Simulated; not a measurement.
# Cu4HgYb, PBE: a self-consistent calculation at fixed positions

Program: an electronic-structure code (development build), plane waves with its own PAW datasets. The cell is a known structure type with other elements put in, then strained and with its atoms displaced. It was generated, and needn't be a real material.

## Input

Lengths are in Å, energies in eV and positions fractional. Keys for the starting density, mixing and convergence are left out.

```yaml
crystal:
  lattice:
    - [-0.020955, 3.713373, 3.499668]
    - [3.619108, -0.00095, 3.479663]
    - [3.552058, 3.626318, 0.0661]
  atoms:
    - { symbol: Cu, position: [0.360903, 0.392505, 0.392092] }
    - { symbol: Cu, position: [0.883053, 0.373015, 0.356981] }
    - { symbol: Cu, position: [0.362324, 0.381231, 0.890216] }
    - { symbol: Cu, position: [0.355659, 0.906797, 0.348748] }
    - { symbol: Hg, position: [0.994397, 0.014869, 0.979613] }
    - { symbol: Yb, position: [0.742659, 0.734276, 0.76234] }
kpoints:
  mp_grid: { grid: [4, 4, 5], shift: [0.5, 0.5, 0.5] }
magnetization:
  spin_polarized: false
scf:
  occupations: { method: fermi_dirac }
  lower_state_search: "off"
hamiltonian:
  pseudopotentials: { kind: paw }
  xc: pbe
basis:
  ecutwfc: 420
```

## Result

- Free energy: -54110.0829 eV per cell, -9018.3471 eV per atom (its zero depends on the PAW datasets)
- Energy extrapolated to zero smearing: -54110.0092 eV per cell
- Valence electrons: 120
- k-points at the start of the run: 40
- Spin: not polarised

Electrons near each atom are the smooth valence density's integral over a sphere (radii in Å: Cu 1.40, Hg 1.40, Yb 1.40). The spheres may overlap, only waves up to 11 Å⁻¹ are summed, and the values aren't ionic charges.

| Atom | Electrons |
|---|---|
| Cu 1 | 18.75 |
| Cu 2 | 18.71 |
| Cu 3 | 18.77 |
| Cu 4 | 18.71 |
| Hg 5 | 18.65 |
| Yb 6 | 22.12 |

Long-wave Fourier components of the smooth valence density, as its integral over the cell times exp(-iG·r), in electrons:

| h k l | d, Å | Re | Im |
|---|---|---|---|
| 1 0 0 | 4.170 | -4.55 | -7.20 |
| 1 1 1 | 4.143 | -9.24 | 2.34 |
| 0 1 0 | 4.140 | -9.16 | -6.34 |
| 0 0 1 | 4.039 | -3.12 | -4.91 |
| 1 0 1 | 3.669 | -7.45 | 2.32 |
| 0 1 1 | 3.595 | -5.07 | -0.23 |
| 1 1 0 | 3.456 | -5.76 | -3.33 |
| 1 -1 0 | 2.600 | 26.1 | 1.47 |
| 2 1 1 | 2.547 | 25.0 | 6.10 |
| 1 1 2 | 2.537 | 25.0 | 12.9 |
| 1 2 1 | 2.508 | 25.2 | 6.71 |
| 0 1 -1 | 2.485 | 25.2 | 2.84 |
| 1 0 -1 | 2.475 | 24.7 | 2.66 |
| 2 0 1 | 2.223 | 29.2 | -24.4 |

This state isn't known to be the ground state.
